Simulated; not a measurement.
# LaBi2O4I, a composed functional: a self-consistent calculation at fixed positions

Program: an electronic-structure code (development build), plane waves with its own PAW datasets. The cell is a known structure type with other elements put in, at an estimated volume, with no exact symmetry. It was generated, and needn't be a real material.

## Input

Lengths are in Å, energies in eV and positions fractional. Keys for the starting density, mixing and convergence are left out.

```yaml
crystal:
  lattice:
    - [4.0382426, -0.0223043, 0.10086512]
    - [-0.0223043, 4.00886521, -0.15711666]
    - [0.24342784, -0.37918401, 9.60163794]
  atoms:
    - { symbol: La, position: [0.923494, 0.982165, 0.037789] }
    - { symbol: Bi, position: [0.564475, 0.477782, 0.73149] }
    - { symbol: Bi, position: [0.508076, 0.474065, 0.268948] }
    - { symbol: O, position: [0.521902, 0.053784, 0.827776] }
    - { symbol: O, position: [0.057088, 0.504813, 0.831159] }
    - { symbol: O, position: [0.418631, 0.984442, 0.182776] }
    - { symbol: O, position: [0.018373, 0.481666, 0.155545] }
    - { symbol: I, position: [0.022173, 0.001615, 0.534976] }
kpoints:
  mp_grid: { grid: [5, 5, 2], shift: [0.5, 0.5, 0.0] }
magnetization:
  spin_polarized: false
scf:
  occupations: { method: gaussian, width: 0.0813 }
  lower_state_search: "off"
hamiltonian:
  pseudopotentials: { kind: paw }
  xc:
    exchange: { pbe: { weight: 1.0, kappa: 1.095, mu: 0.1579 } }
    correlation: pbe
basis:
  ecutwfc: 420
```

## Result

- Free energy: -40487.3563 eV per cell, -5060.9195 eV per atom (its zero depends on the PAW datasets)
- Energy extrapolated to zero smearing: -40487.3563 eV per cell
- Valence electrons: 82
- k-points at the start of the run: 26
- Spin: not polarised

Electrons near each atom are the smooth valence density's integral over a sphere (radii in Å: La 1.40, Bi 1.40, O 0.95, I 1.40). The spheres may overlap, only waves up to 11 Å⁻¹ are summed, and the values aren't ionic charges.

| Atom | Electrons |
|---|---|
| La 1 | 8.27 |
| Bi 2 | 12.90 |
| Bi 3 | 12.75 |
| O 4 | 5.65 |
| O 5 | 5.60 |
| O 6 | 5.71 |
| O 7 | 5.70 |
| I 8 | 15.10 |

Long-wave Fourier components of the smooth valence density, as the integral over the cell of the density times exp(-iG·r), in electrons:

| h k l | d, Å | Re | Im |
|---|---|---|---|
| 0 0 1 | 9.571 | 1.83 | 1.49 |
| 0 0 2 | 4.785 | -14.7 | -8.74 |
| 1 0 0 | 4.034 | -1.07 | 1.25 |
| 0 1 0 | 3.999 | -1.57 | -4.08 |
| 0 1 -1 | 3.797 | -6.23 | -0.40 |
| 1 0 1 | 3.785 | -7.63 | 3.44 |
| 1 0 -1 | 3.653 | 0.50 | -0.05 |
| 0 1 1 | 3.592 | -3.70 | 0.73 |
| 0 1 -2 | 3.194 | 26.9 | 9.43 |
| 0 0 3 | 3.190 | -17.7 | 3.30 |
| 1 0 2 | 3.163 | 29.3 | -8.61 |
| 1 0 -2 | 3.012 | 28.5 | 6.49 |
| 0 1 2 | 2.957 | 27.2 | -2.39 |
| 1 -1 0 | 2.852 | 9.92 | -5.53 |

This state isn't known to be the ground state.
